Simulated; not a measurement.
# Cr6Ga2, r2SCAN: a self-consistent calculation at fixed positions

Program: an electronic-structure code (development build), plane waves with its own PAW datasets. The cell matches entry 1524415 of the Crystallography Open Database, at 1.002 times its volume per atom.

## Input

Lengths are in Å, energies in eV and positions fractional. Keys for the starting density, mixing and convergence are left out.

```yaml
crystal:
  lattice:
    - [4.655838, 0.0, 0.0]
    - [0.0, 4.655838, 0.0]
    - [0.0, 0.0, 4.655838]
  atoms:
    - { symbol: Cr, position: [0.25, 0.0, 0.5] }
    - { symbol: Cr, position: [0.5, 0.75, 0.0] }
    - { symbol: Cr, position: [0.75, 0.0, 0.5] }
    - { symbol: Cr, position: [0.5, 0.25, 0.0] }
    - { symbol: Cr, position: [0.0, 0.5, 0.75] }
    - { symbol: Cr, position: [0.0, 0.5, 0.25] }
    - { symbol: Ga, position: [0.0, 0.0, 0.0] }
    - { symbol: Ga, position: [0.5, 0.5, 0.5] }
kpoints:
  mp_grid: { grid: [4, 4, 4], shift: [0.0, 0.0, 0.0] }
magnetization:
  spin_polarized: false
scf:
  occupations: { method: fermi_dirac, width: 0.0199 }
  lower_state_search: "off"
hamiltonian:
  pseudopotentials: { kind: paw }
  xc: r2scan
basis:
  ecutwfc: 500
```

## Result

- Free energy: -27875.4070 eV per cell, -3484.4259 eV per atom (its zero depends on the PAW datasets)
- Energy extrapolated to zero smearing: -27875.4068 eV per cell
- Valence electrons: 110
- k-points at the start of the run: 10
- Spin: not polarised

Electrons near each atom are the smooth valence density's integral over a sphere (radii in Å: Cr 1.40, Ga 1.40). The spheres may overlap, only waves up to 11 Å⁻¹ are summed, and the values aren't ionic charges.

| Atom | Electrons |
|---|---|
| Cr 1 | 13.72 |
| Cr 2 | 13.72 |
| Cr 3 | 13.72 |
| Cr 4 | 13.72 |
| Cr 5 | 13.72 |
| Cr 6 | 13.72 |
| Ga 7 | 12.69 |
| Ga 8 | 12.69 |

Long-wave Fourier components of the smooth valence density, as its integral over the cell times exp(-iG·r), in electrons:

| h k l | d, Å | Re | Im |
|---|---|---|---|
| 0 1 1 | 3.292 | -0.79 | 0.00 |
| 0 1 -1 | 3.292 | -0.79 | 0.00 |
| 1 0 1 | 3.292 | -0.79 | 0.00 |
| 1 0 -1 | 3.292 | -0.79 | 0.00 |
| 1 1 0 | 3.292 | -0.79 | 0.00 |
| 1 -1 0 | 3.292 | -0.79 | 0.00 |
| 0 0 2 | 2.328 | 30.9 | 0.00 |
| 0 2 0 | 2.328 | 30.9 | 0.00 |
| 2 0 0 | 2.328 | 30.9 | 0.00 |
| 0 1 2 | 2.082 | 27.2 | 0.00 |
| 0 1 -2 | 2.082 | 27.2 | 0.00 |
| 0 2 1 | 2.082 | -27.2 | 0.00 |
| 0 2 -1 | 2.082 | -27.2 | 0.00 |
| 1 0 2 | 2.082 | -27.2 | 0.00 |

This state isn't known to be the ground state.
